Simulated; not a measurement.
# Rb2TeBr4, r2SCAN: a self-consistent calculation at fixed positions

Program: an electronic-structure code (development build), plane waves with its own PAW datasets. The cell is a known structure type with other elements put in, at an estimated volume. It was generated, and needn't be a real material.

## Input

Lengths are in Å, energies in eV and positions fractional. Keys for the starting density, mixing and convergence are left out.

```yaml
crystal:
  lattice:
    - [0.0, 5.525951, 0.0]
    - [5.525951, 0.0, 0.0]
    - [2.762975, 2.762975, -8.473232]
  atoms:
    - { symbol: Rb, position: [0.362, 0.362, 0.276] }
    - { symbol: Rb, position: [0.638, 0.638, 0.724] }
    - { symbol: Te, position: [0.0, 0.0, 0.0] }
    - { symbol: Br, position: [0.6544, 0.1544, 0.6912] }
    - { symbol: Br, position: [0.1544, 0.6544, 0.6912] }
    - { symbol: Br, position: [0.3456, 0.8456, 0.3088] }
    - { symbol: Br, position: [0.8456, 0.3456, 0.3088] }
kpoints:
  mp_grid: { grid: [4, 4, 2], shift: [0.0, 0.0, 0.5] }
magnetization:
  spin_polarized: false
scf:
  occupations: { method: fermi_dirac }
  lower_state_search: "off"
hamiltonian:
  pseudopotentials: { kind: paw }
  xc: r2scan
basis:
  ecutwfc: 500
```

## Result

- Free energy: -24723.3751 eV per cell, -3531.9107 eV per atom (its zero depends on the PAW datasets)
- Energy extrapolated to zero smearing: -24723.2220 eV per cell
- Valence electrons: 62
- k-points at the start of the run: 10
- Spin: not polarised

Electrons near each atom are the smooth valence density's integral over a sphere (radii in Å: Rb 1.40, Te 1.40, Br 1.40). The spheres may overlap, only waves up to 11 Å⁻¹ are summed, and the values aren't ionic charges.

| Atom | Electrons |
|---|---|
| Rb 1 | 7.66 |
| Rb 2 | 7.66 |
| Te 3 | 13.69 |
| Br 4 | 6.06 |
| Br 5 | 6.06 |
| Br 6 | 6.06 |
| Br 7 | 6.06 |

Long-wave Fourier components of the smooth valence density, as its integral over the cell times exp(-iG·r), in electrons:

| h k l | d, Å | Re | Im |
|---|---|---|---|
| 0 0 1 | 8.473 | 2.90 | 0.00 |
| 0 1 0 | 5.254 | 4.35 | 0.00 |
| 0 1 1 | 5.254 | 4.35 | 0.00 |
| 1 0 0 | 5.254 | 4.35 | 0.00 |
| 1 0 1 | 5.254 | 4.35 | 0.00 |
| 0 0 2 | 4.237 | -13.1 | 0.00 |
| 0 1 2 | 3.950 | 20.9 | 0.00 |
| 0 1 -1 | 3.950 | 20.9 | 0.00 |
| 1 0 2 | 3.950 | 20.9 | 0.00 |
| 1 0 -1 | 3.950 | 20.9 | 0.00 |
| 1 1 1 | 3.907 | 5.34 | 0.00 |
| 1 -1 0 | 3.907 | 5.33 | 0.00 |
| 1 1 2 | 3.548 | 14.2 | 0.00 |
| 1 1 0 | 3.548 | 14.2 | 0.00 |

This state isn't known to be the ground state.
